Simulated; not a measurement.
# Te5Ta3, PBE with spin-orbit coupling: a self-consistent calculation at fixed positions

Program: an electronic-structure code (development build), plane waves with its own PAW datasets. The cell is a crystal's, with a point defect. It was generated, and needn't be a real material.

## Input

Lengths are in Å, energies in eV and positions fractional. Keys for the starting density, mixing and convergence are left out.

```yaml
crystal:
  lattice:
    - [0.000547, 3.727057, -0.000715]
    - [3.173386, -1.864377, 6.855097]
    - [6.67577, 0.002296, -6.861084]
  atoms:
    - { symbol: Te, position: [0.010207, 0.98731, 0.679503] }
    - { symbol: Te, position: [0.005667, 0.017524, 0.303204] }
    - { symbol: Ta, position: [0.618041, 0.288435, 0.278103] }
    - { symbol: Ta, position: [0.357134, 0.70975, 0.697324] }
    - { symbol: Te, position: [0.319394, 0.603277, 0.388081] }
    - { symbol: Te, position: [0.677736, 0.402527, 0.641813] }
    - { symbol: Ta, position: [0.005637, 0.992656, 0.001187] }
    - { symbol: Te, position: [0.374727, 0.695149, 0.999066] }
kpoints:
  mp_grid: { grid: [5, 3, 2], shift: [0.5, 0.0, 0.5] }
magnetization:
  noncollinear: true
  spin_orbit: true
scf:
  occupations: { method: fermi_dirac }
hamiltonian:
  pseudopotentials: { kind: paw_fr }
  xc: pbe
basis:
  ecutwfc: 420
```

## Result

- Free energy: -64777.4730 eV per cell, -8097.1841 eV per atom (its zero depends on the PAW datasets)
- Energy extrapolated to zero smearing: -64777.3894 eV per cell
- Valence electrons: 119
- k-points at the start of the run: 15
- Spin: spinor wavefunctions, with every site's spin moment under 0.01 μB

Electrons near each atom are the smooth valence density's integral over a sphere (radii in Å: Te 1.40, Ta 1.40). The spheres may overlap, only waves up to 11 Å⁻¹ are summed, and the values aren't ionic charges.

| Atom | Electrons |
|---|---|
| Te 1 | 14.10 |
| Te 2 | 14.15 |
| Ta 3 | 10.87 |
| Ta 4 | 11.00 |
| Te 5 | 14.17 |
| Te 6 | 14.08 |
| Ta 7 | 10.83 |
| Te 8 | 14.10 |

Long-wave Fourier components of the smooth valence density, as its integral over the cell times exp(-iG·r), in electrons:

| h k l | d, Å | Re | Im |
|---|---|---|---|
| 0 0 1 | 8.941 | -11.2 | 0.89 |
| 0 1 0 | 7.055 | 6.28 | 13.9 |
| 0 1 -1 | 6.857 | 24.5 | 13.3 |
| 0 1 1 | 4.771 | 1.56 | 7.51 |
| 0 1 -2 | 4.590 | -3.74 | 18.0 |
| 0 0 2 | 4.470 | -12.4 | -4.26 |
| 0 2 -1 | 3.774 | 1.77 | -4.99 |
| 1 -1 0 | 3.603 | 12.1 | 7.71 |
| 1 0 0 | 3.603 | 1.70 | -10.0 |
| 0 2 0 | 3.527 | 13.3 | -7.15 |
| 1 -1 1 | 3.454 | 4.47 | 5.88 |
| 1 0 -1 | 3.453 | 3.63 | -4.63 |
| 0 2 -2 | 3.428 | -22.9 | -8.25 |
| 0 1 2 | 3.283 | -11.0 | 12.3 |

This state isn't known to be the ground state.
